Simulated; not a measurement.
# Sb4Ru2, HSE06: a self-consistent calculation at fixed positions

Program: an electronic-structure code (development build), plane waves with its own PAW datasets. The cell is a known structure type with other elements put in, at an estimated volume. It was generated, and needn't be a real material.

## Input

Lengths are in Å, energies in eV and positions fractional. Keys for the starting density, mixing and convergence are left out.

```yaml
crystal:
  lattice:
    - [5.910517, 0.0, 0.0]
    - [0.0, 6.651331, 0.0]
    - [0.0, 0.0, 3.195198]
  atoms:
    - { symbol: Sb, position: [0.18, 0.36, 0.0] }
    - { symbol: Sb, position: [0.82, 0.64, 0.0] }
    - { symbol: Sb, position: [0.68, 0.14, 0.5] }
    - { symbol: Sb, position: [0.32, 0.86, 0.5] }
    - { symbol: Ru, position: [0.0, 0.0, 0.0] }
    - { symbol: Ru, position: [0.5, 0.5, 0.5] }
kpoints:
  mp_grid: { grid: [2, 2, 4], shift: [0, 0, 0] }
magnetization:
  spin_polarized: false
scf:
  occupations: { method: gaussian, width: 0.0669 }
hamiltonian:
  pseudopotentials: { kind: paw }
  xc: hse06
basis:
  ecutwfc: 420
```

## Result

The hybrid ran on the mesh above. Its free energy and density were then corrected to a 3×3×6 mesh, by adding the change that a PBE run showed between the two meshes.

- Free energy: -37718.1489 eV per cell, -6286.3582 eV per atom (its zero depends on the PAW datasets)
- Valence electrons: 92
- k-points at the start of the run: 12
- Spin: not polarised

Electrons near each atom are the smooth valence density's integral over a sphere (radii in Å: Sb 1.40, Ru 1.40). The spheres may overlap, only waves up to 11 Å⁻¹ are summed, and the values aren't ionic charges.

| Atom | Electrons |
|---|---|
| Sb 1 | 13.24 |
| Sb 2 | 13.24 |
| Sb 3 | 13.24 |
| Sb 4 | 13.24 |
| Ru 5 | 15.36 |
| Ru 6 | 15.36 |

Long-wave Fourier components of the smooth valence density, as its integral over the cell times exp(-iG·r), in electrons:

| h k l | d, Å | Re | Im |
|---|---|---|---|
| 1 1 0 | 4.418 | 12.8 | 0.00 |
| 1 -1 0 | 4.418 | 12.8 | 0.00 |
| 0 2 0 | 3.326 | 13.9 | 0.00 |
| 2 0 0 | 2.955 | -3.25 | 0.00 |
| 1 2 0 | 2.898 | 30.4 | 0.00 |
| 1 -2 0 | 2.898 | -30.4 | 0.00 |
| 0 1 1 | 2.880 | -3.20 | 0.00 |
| 0 1 -1 | 2.880 | -3.20 | 0.00 |
| 1 0 1 | 2.811 | 32.7 | 0.00 |
| 1 0 -1 | 2.811 | 32.7 | 0.00 |
| 2 1 0 | 2.701 | -19.2 | 0.00 |
| 2 -1 0 | 2.701 | 19.2 | 0.00 |
| 1 1 1 | 2.589 | -21.6 | 0.00 |
| 1 1 -1 | 2.589 | -21.6 | 0.00 |

This state isn't known to be the ground state.
